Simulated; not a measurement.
# MoGa2S4, RPBE with spin-orbit coupling: a self-consistent calculation at fixed positions

Program: an electronic-structure code (development build), plane waves with its own PAW datasets. The cell is a known structure type with other elements put in, at an estimated volume. It was generated, and needn't be a real material.

## Input

Lengths are in Å, energies in eV and positions fractional. Keys for the starting density, mixing and convergence are left out.

```yaml
crystal:
  lattice:
    - [0.0, 5.37906859, 0.0]
    - [5.37906859, 0.0, 0.0]
    - [2.6895343, 2.6895343, -4.99740096]
  atoms:
    - { symbol: Mo, position: [0.0, 0.0, 0.0], spin: 2, spin_axis: [0.42825, 0.42825, -0.79574] }
    - { symbol: Ga, position: [0.5, 0.5, 0.0] }
    - { symbol: Ga, position: [0.75, 0.25, 0.5] }
    - { symbol: S, position: [0.4049, 0.4092, 0.7252] }
    - { symbol: S, position: [0.5908, 0.1301, 0.2748] }
    - { symbol: S, position: [0.8699, 0.8656, 0.7252] }
    - { symbol: S, position: [0.1344, 0.5951, 0.2748] }
kpoints:
  mp_grid: { grid: [4, 4, 4], shift: [0.0, 0.0, 0.5] }
magnetization:
  noncollinear: true
  spin_orbit: true
scf:
  occupations: { method: methfessel_paxton, width: 0.1409 }
hamiltonian:
  pseudopotentials: { kind: paw_fr }
  xc: rpbe
basis:
  ecutwfc: 420
```

## Result

- Free energy: -16165.1266 eV per cell, -2309.3038 eV per atom (its zero depends on the PAW datasets)
- Energy extrapolated to zero smearing: -16165.1270 eV per cell
- Valence electrons: 64
- k-points at the start of the run: 64
- Spin: spinor wavefunctions
- Total spin moment of the cell: about (0.0, 0.0, -3.9) μB

Electrons near each atom are the smooth valence density's integral over a sphere (radii in Å: Mo 1.40, Ga 1.40, S 1.32). The spheres may overlap, only waves up to 11 Å⁻¹ are summed, and the values aren't ionic charges. The spin moments are the program's own, under a smooth weight round each atom that overlaps its neighbours', so an atom can show some of a neighbour's spin and they needn't add up to the total.

| Atom | Electrons | Spin moment (x, y, z), μB |
|---|---|---|
| Mo 1 | 12.48 | 0.02, 0.02, -2.19 |
| Ga 2 | 12.58 | 0.00, 0.00, -0.07 |
| Ga 3 | 12.56 | 0.00, 0.00, -0.07 |
| S 4 | 5.51 | 0.00, 0.00, -0.08 |
| S 5 | 5.51 | 0.00, 0.00, -0.08 |
| S 6 | 5.51 | 0.00, 0.00, -0.08 |
| S 7 | 5.51 | 0.00, 0.00, -0.08 |

Long-wave Fourier components of the smooth valence density, as its integral over the cell times exp(-iG·r), in electrons:

| h k l | d, Å | Re | Im |
|---|---|---|---|
| 0 0 1 | 4.997 | 8.17 | 0.00 |
| 0 1 1 | 4.737 | -1.56 | 10.7 |
| 1 0 1 | 4.737 | -1.56 | -10.7 |
| 0 1 0 | 4.737 | -1.56 | -10.7 |
| 1 0 0 | 4.737 | -1.56 | 10.7 |
| 1 1 1 | 3.804 | 9.56 | 0.00 |
| 1 -1 0 | 3.804 | 9.56 | 0.00 |
| 1 1 2 | 3.027 | 25.9 | -10.5 |
| 1 -1 1 | 3.027 | 25.9 | 10.5 |
| 1 -1 -1 | 3.027 | 25.9 | -10.5 |
| 1 1 0 | 3.027 | 25.9 | 10.5 |
| 0 1 2 | 2.832 | -0.46 | -8.69 |
| 1 0 2 | 2.832 | -0.46 | 8.69 |
| 0 1 -1 | 2.832 | -0.46 | 8.69 |

This state isn't known to be the ground state.
